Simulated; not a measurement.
# Hf5, PBE: a self-consistent calculation at fixed positions

Program: an electronic-structure code (development build), plane waves with its own PAW datasets. The system is an isolated atom, molecule or cluster in a periodic box.

## Input

Lengths are in Å, energies in eV and positions fractional. Keys for the starting density, mixing and convergence are left out.

```yaml
crystal:
  lattice:
    - [15.043638, 0.0, 0.0]
    - [0.0, 15.043638, 0.0]
    - [0.0, 0.0, 15.043638]
  atoms:
    - { symbol: Hf, position: [0.5, 0.5, 0.5] }
    - { symbol: Hf, position: [0.617769939, 0.617769939, 0.403034091] }
    - { symbol: Hf, position: [0.382230061, 0.617769939, 0.403034091] }
    - { symbol: Hf, position: [0.617769939, 0.382230061, 0.403034091] }
    - { symbol: Hf, position: [0.5, 0.5, 0.306068182] }
kpoints:
  mp_grid: { grid: [1, 1, 1], shift: [0.0, 0.0, 0.0] }
magnetization:
  spin_polarized: false
scf:
  occupations: { method: gaussian, width: 0.1211 }
  lower_state_search: "off"
hamiltonian:
  pseudopotentials: { kind: paw }
  xc: pbe
basis:
  ecutwfc: 420
```

## Result

- Free energy: -78590.7671 eV per cell, -15718.1534 eV per atom (its zero depends on the PAW datasets)
- Energy extrapolated to zero smearing: -78590.7051 eV per cell
- Valence electrons: 130
- k-points at the start of the run: 1
- Spin: not polarised

Electrons near each atom are the smooth valence density's integral over a sphere (radii in Å: Hf 1.40). The spheres may overlap, only waves up to 11 Å⁻¹ are summed, and the values aren't ionic charges.

| Atom | Electrons |
|---|---|
| Hf 1 | 24.00 |
| Hf 2 | 23.80 |
| Hf 3 | 23.79 |
| Hf 4 | 23.79 |
| Hf 5 | 24.00 |

Long-wave Fourier components of the smooth valence density, as its integral over the cell times exp(-iG·r), in electrons:

| h k l | d, Å | Re | Im |
|---|---|---|---|
| 0 0 1 | 15.044 | -96.9 | -67.7 |
| 0 1 0 | 15.044 | -108 | 17.2 |
| 1 0 0 | 15.044 | -108 | 17.2 |
| 0 1 1 | 10.637 | 88.7 | 41.5 |
| 0 1 -1 | 10.637 | 69.5 | -69.0 |
| 1 0 1 | 10.637 | 88.7 | 41.5 |
| 1 0 -1 | 10.637 | 69.5 | -69.0 |
| 1 1 0 | 10.637 | 102 | -25.1 |
| 1 -1 0 | 10.637 | 79.7 | 0.00 |
| 1 1 1 | 8.685 | -89.1 | -32.3 |
| 1 1 -1 | 8.685 | -61.1 | 72.5 |
| 1 -1 1 | 8.685 | -57.0 | -39.8 |
| 1 -1 -1 | 8.685 | -57.0 | 39.8 |
| 0 0 2 | 7.522 | 30.6 | 83.3 |

This state isn't known to be the ground state.
